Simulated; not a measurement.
# SeBi2O2, PBE: a self-consistent calculation at fixed positions

Program: an electronic-structure code (development build), plane waves with its own PAW datasets. The cell matches entry 1541953 of the Crystallography Open Database, at 0.986 times its volume per atom.

## Input

Lengths are in Å, energies in eV and positions fractional. Keys for the starting density, mixing and convergence are left out.

```yaml
crystal:
  lattice:
    - [0.0, 3.873276, 0.0]
    - [3.873276, 0.0, 0.0]
    - [1.936638, 1.936638, -6.078684]
  atoms:
    - { symbol: Se, position: [0.0, 0.0, 0.0] }
    - { symbol: Bi, position: [0.353, 0.353, 0.294] }
    - { symbol: Bi, position: [0.647, 0.647, 0.706] }
    - { symbol: O, position: [0.5, 0.0, 0.0] }
    - { symbol: O, position: [0.0, 0.5, 0.0] }
kpoints:
  mp_grid: { grid: [5, 5, 3], shift: [0.0, 0.0, 0.5] }
magnetization:
  spin_polarized: false
scf:
  occupations: { method: fermi_dirac }
  lower_state_search: "off"
hamiltonian:
  pseudopotentials: { kind: paw }
  xc: pbe
basis:
  ecutwfc: 420
```

## Result

- Free energy: -31391.1518 eV per cell, -6278.2304 eV per atom (its zero depends on the PAW datasets)
- Energy extrapolated to zero smearing: -31391.1148 eV per cell
- Valence electrons: 58
- k-points at the start of the run: 24
- Spin: not polarised

Electrons near each atom are the smooth valence density's integral over a sphere (radii in Å: Se 1.40, Bi 1.40, O 0.95). The spheres may overlap, only waves up to 11 Å⁻¹ are summed, and the values aren't ionic charges.

| Atom | Electrons |
|---|---|
| Se 1 | 15.74 |
| Bi 2 | 12.63 |
| Bi 3 | 12.63 |
| O 4 | 5.72 |
| O 5 | 5.72 |

Long-wave Fourier components of the smooth valence density, as its integral over the cell times exp(-iG·r), in electrons:

| h k l | d, Å | Re | Im |
|---|---|---|---|
| 0 0 1 | 6.079 | 18.5 | 0.00 |
| 0 1 0 | 3.691 | 0.70 | 0.00 |
| 0 1 1 | 3.691 | 0.70 | 0.00 |
| 1 0 0 | 3.691 | 0.70 | 0.00 |
| 1 0 1 | 3.691 | 0.70 | 0.00 |
| 0 0 2 | 3.039 | 6.06 | 0.00 |
| 0 1 2 | 2.800 | 23.7 | 0.00 |
| 0 1 -1 | 2.800 | 23.7 | 0.00 |
| 1 0 2 | 2.800 | 23.7 | 0.00 |
| 1 0 -1 | 2.800 | 23.7 | 0.00 |
| 1 1 1 | 2.739 | 16.0 | 0.00 |
| 1 -1 0 | 2.739 | 16.0 | 0.00 |
| 1 1 0 | 2.497 | -1.57 | 0.00 |
| 1 1 2 | 2.497 | -1.58 | 0.00 |

This state isn't known to be the ground state.
